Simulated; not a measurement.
# AgAsSe2, B3LYP5: a self-consistent calculation at fixed positions

Program: an electronic-structure code (development build), plane waves with its own PAW datasets. The cell matches entry 1509200 of the Crystallography Open Database, at 1.028 times its volume per atom.

## Input

Lengths are in Å, energies in eV and positions fractional. Keys for the starting density, mixing and convergence are left out.

```yaml
crystal:
  lattice:
    - [3.951698, 0.0, 0.0]
    - [-1.975849, 3.422271, 0.0]
    - [-1.975849, 1.140754, 6.855666]
  atoms:
    - { symbol: Ag, position: [0.5, 0.5, 0.5] }
    - { symbol: As, position: [0.0, 0.0, 0.0] }
    - { symbol: Se, position: [0.26, 0.74, 0.78] }
    - { symbol: Se, position: [0.74, 0.26, 0.22] }
kpoints:
  mp_grid: { grid: [3, 3, 2], shift: [0, 0, 0] }
magnetization:
  spin_polarized: false
scf:
  occupations: { method: fermi_dirac }
hamiltonian:
  pseudopotentials: { kind: paw }
  xc: b3lyp5
basis:
  ecutwfc: 420
```

## Result

The hybrid ran on the mesh above. Its free energy and density were then corrected to a 5×5×3 mesh, by adding the change that a BLYP run showed between the two meshes.

- Free energy: -23411.9601 eV per cell, -5852.9900 eV per atom (its zero depends on the PAW datasets)
- Valence electrons: 66
- k-points at the start of the run: 8
- Spin: not polarised

Electrons near each atom are the smooth valence density's integral over a sphere (radii in Å: Ag 1.40, As 1.40, Se 1.40). The spheres may overlap, only waves up to 11 Å⁻¹ are summed, and the values aren't ionic charges.

| Atom | Electrons |
|---|---|
| Ag 1 | 17.83 |
| As 2 | 13.68 |
| Se 3 | 14.94 |
| Se 4 | 14.94 |

Long-wave Fourier components of the smooth valence density, as its integral over the cell times exp(-iG·r), in electrons:

| h k l | d, Å | Re | Im |
|---|---|---|---|
| 0 0 1 | 6.856 | 1.70 | 0.00 |
| 0 0 2 | 3.428 | 2.62 | 0.00 |
| 1 0 0 | 3.376 | -4.48 | 0.00 |
| 1 -1 -1 | 3.376 | -4.49 | 0.00 |
| 0 1 0 | 3.376 | -4.48 | 0.00 |
| 1 0 -1 | 3.247 | 1.09 | 0.00 |
| 0 1 1 | 3.247 | 1.09 | 0.00 |
| 1 -1 0 | 3.247 | 1.09 | 0.00 |
| 1 0 1 | 2.849 | 42.2 | 0.00 |
| 1 -1 -2 | 2.849 | 42.2 | 0.00 |
| 0 1 -1 | 2.849 | 42.2 | 0.00 |
| 0 1 2 | 2.631 | -8.49 | 0.00 |
| 1 0 -2 | 2.631 | -8.49 | 0.00 |
| 1 -1 1 | 2.631 | -8.49 | 0.00 |

This state isn't known to be the ground state.
